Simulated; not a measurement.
# Hf4Fe8, a composed functional: a self-consistent calculation at fixed positions

Program: an electronic-structure code (development build), plane waves with its own PAW datasets. The cell is a known structure type with other elements put in, at an estimated volume. It was generated, and needn't be a real material.

## Input

Lengths are in Å, energies in eV and positions fractional. Keys for the starting density, mixing and convergence are left out.

```yaml
crystal:
  lattice:
    - [4.909362, 0.0, 0.0]
    - [-2.454681, 4.251636, 0.0]
    - [0.0, 0.0, 8.072191]
  atoms:
    - { symbol: Hf, position: [0.3333, 0.6667, 0.063] }
    - { symbol: Hf, position: [0.6666, 0.3333, 0.563] }
    - { symbol: Hf, position: [0.3333, 0.6667, 0.437] }
    - { symbol: Hf, position: [0.6667, 0.3334, 0.937] }
    - { symbol: Fe, position: [0.833, 0.666, 0.25] }
    - { symbol: Fe, position: [0.167, 0.833, 0.75] }
    - { symbol: Fe, position: [0.334, 0.167, 0.25] }
    - { symbol: Fe, position: [0.167, 0.334, 0.75] }
    - { symbol: Fe, position: [0.833, 0.167, 0.25] }
    - { symbol: Fe, position: [0.666, 0.833, 0.75] }
    - { symbol: Fe, position: [0.0, 0.0, 0.0] }
    - { symbol: Fe, position: [0.0, 0.0, 0.5] }
kpoints:
  mp_grid: { grid: [4, 4, 3], shift: [0.0, 0.0, 0.0] }
magnetization:
  spin_polarized: false
scf:
  occupations: { method: fermi_dirac }
  lower_state_search: "off"
hamiltonian:
  pseudopotentials: { kind: paw }
  xc: { exchange: r2scan, correlation: pbesol }
basis:
  ecutwfc: 500
```

## Result

- Free energy: -98896.7544 eV per cell, -8241.3962 eV per atom (its zero depends on the PAW datasets)
- Energy extrapolated to zero smearing: -98896.4415 eV per cell
- Valence electrons: 232
- k-points at the start of the run: 17
- Spin: not polarised

Electrons near each atom are the smooth valence density's integral over a sphere (radii in Å: Hf 1.40, Fe 1.40). The spheres may overlap, only waves up to 11 Å⁻¹ are summed, and the values aren't ionic charges.

| Atom | Electrons |
|---|---|
| Hf 1 | 24.05 |
| Hf 2 | 24.05 |
| Hf 3 | 24.05 |
| Hf 4 | 24.05 |
| Fe 5 | 16.12 |
| Fe 6 | 16.12 |
| Fe 7 | 16.12 |
| Fe 8 | 16.12 |
| Fe 9 | 16.12 |
| Fe 10 | 16.12 |
| Fe 11 | 16.11 |
| Fe 12 | 16.11 |

Long-wave Fourier components of the smooth valence density, as its integral over the cell times exp(-iG·r), in electrons:

| h k l | d, Å | Re | Im |
|---|---|---|---|
| 0 1 0 | 4.252 | -1.65 | 0.01 |
| 1 0 0 | 4.252 | -1.65 | -0.01 |
| 1 -1 0 | 4.252 | -1.66 | -0.01 |
| 0 0 2 | 4.036 | 4.64 | 0.00 |
| 0 1 1 | 3.762 | 4.06 | 0.00 |
| 0 1 -1 | 3.762 | -4.08 | 0.01 |
| 1 0 1 | 3.762 | -4.06 | 0.00 |
| 1 0 -1 | 3.762 | 4.08 | 0.01 |
| 1 -1 1 | 3.762 | 4.07 | 0.01 |
| 1 -1 -1 | 3.762 | -4.07 | -0.01 |
| 0 1 2 | 2.927 | -12.5 | 0.00 |
| 0 1 -2 | 2.927 | -12.5 | 0.01 |
| 1 0 2 | 2.927 | -12.5 | 0.00 |
| 1 0 -2 | 2.927 | -12.5 | -0.01 |

This state isn't known to be the ground state.
